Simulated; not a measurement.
# Os2LuSi2, a composed functional: a self-consistent calculation at fixed positions

Program: an electronic-structure code (development build), plane waves with its own PAW datasets. The cell is strained, with displaced atoms. It was generated, and needn't be a real material.

## Input

Lengths are in Å, energies in eV and positions fractional. Keys for the starting density, mixing and convergence are left out.

```yaml
crystal:
  lattice:
    - [-0.056818, 4.213608, -0.051063]
    - [4.143344, -0.056818, -0.048324]
    - [2.099411, 2.137726, -5.087211]
  atoms:
    - { symbol: Os, position: [0.684369, 0.310174, 0.522658] }
    - { symbol: Os, position: [0.258921, 0.759085, 0.524322] }
    - { symbol: Lu, position: [0.010727, 0.991947, 0.9569] }
    - { symbol: Si, position: [0.358621, 0.292973, 0.244132] }
    - { symbol: Si, position: [0.645504, 0.569708, 0.773088] }
kpoints:
  mp_grid: { grid: [3, 3, 2], shift: [0, 0, 0] }
magnetization:
  spin_polarized: false
scf:
  occupations: { method: fermi_dirac }
hamiltonian:
  pseudopotentials: { kind: paw }
  xc:
    exchange: pbe
    correlation: pbe
    exx: { coeff: 0.259, omega: 0.233 }
basis:
  ecutwfc: 420
```

## Result

The hybrid ran on the mesh above. Its free energy and density were then corrected to a 5×5×4 mesh, by adding the change that a PBE run showed between the two meshes.

- Free energy: -38777.5441 eV per cell, -7755.5088 eV per atom (its zero depends on the PAW datasets)
- Valence electrons: 65
- k-points at the start of the run: 10
- Spin: not polarised

Electrons near each atom are the smooth valence density's integral over a sphere (radii in Å: Os 1.40, Lu 1.40, Si 1.40). The spheres may overlap, only waves up to 11 Å⁻¹ are summed, and the values aren't ionic charges.

| Atom | Electrons |
|---|---|
| Os 1 | 15.15 |
| Os 2 | 15.19 |
| Lu 3 | 22.81 |
| Si 4 | 3.94 |
| Si 5 | 4.36 |

Long-wave Fourier components of the smooth valence density, as its integral over the cell times exp(-iG·r), in electrons:

| h k l | d, Å | Re | Im |
|---|---|---|---|
| 0 0 1 | 5.035 | -4.75 | 9.57 |
| 1 0 1 | 3.920 | 21.4 | 4.34 |
| 0 1 1 | 3.862 | 18.9 | 3.77 |
| 1 0 0 | 3.852 | 11.9 | -2.23 |
| 0 1 0 | 3.799 | 13.7 | 0.81 |
| 1 -1 0 | 2.994 | 3.47 | -9.66 |
| 1 1 1 | 2.913 | 0.74 | 8.29 |
| 1 0 2 | 2.657 | 11.0 | 7.63 |
| 0 1 2 | 2.638 | 11.6 | 10.3 |
| 1 0 -1 | 2.594 | 19.0 | -3.99 |
| 0 1 -1 | 2.579 | 18.4 | -3.12 |
| 1 -1 1 | 2.574 | 29.1 | 5.83 |
| 1 -1 -1 | 2.573 | 26.3 | 1.47 |
| 1 1 2 | 2.559 | 27.8 | 2.89 |

This state isn't known to be the ground state.
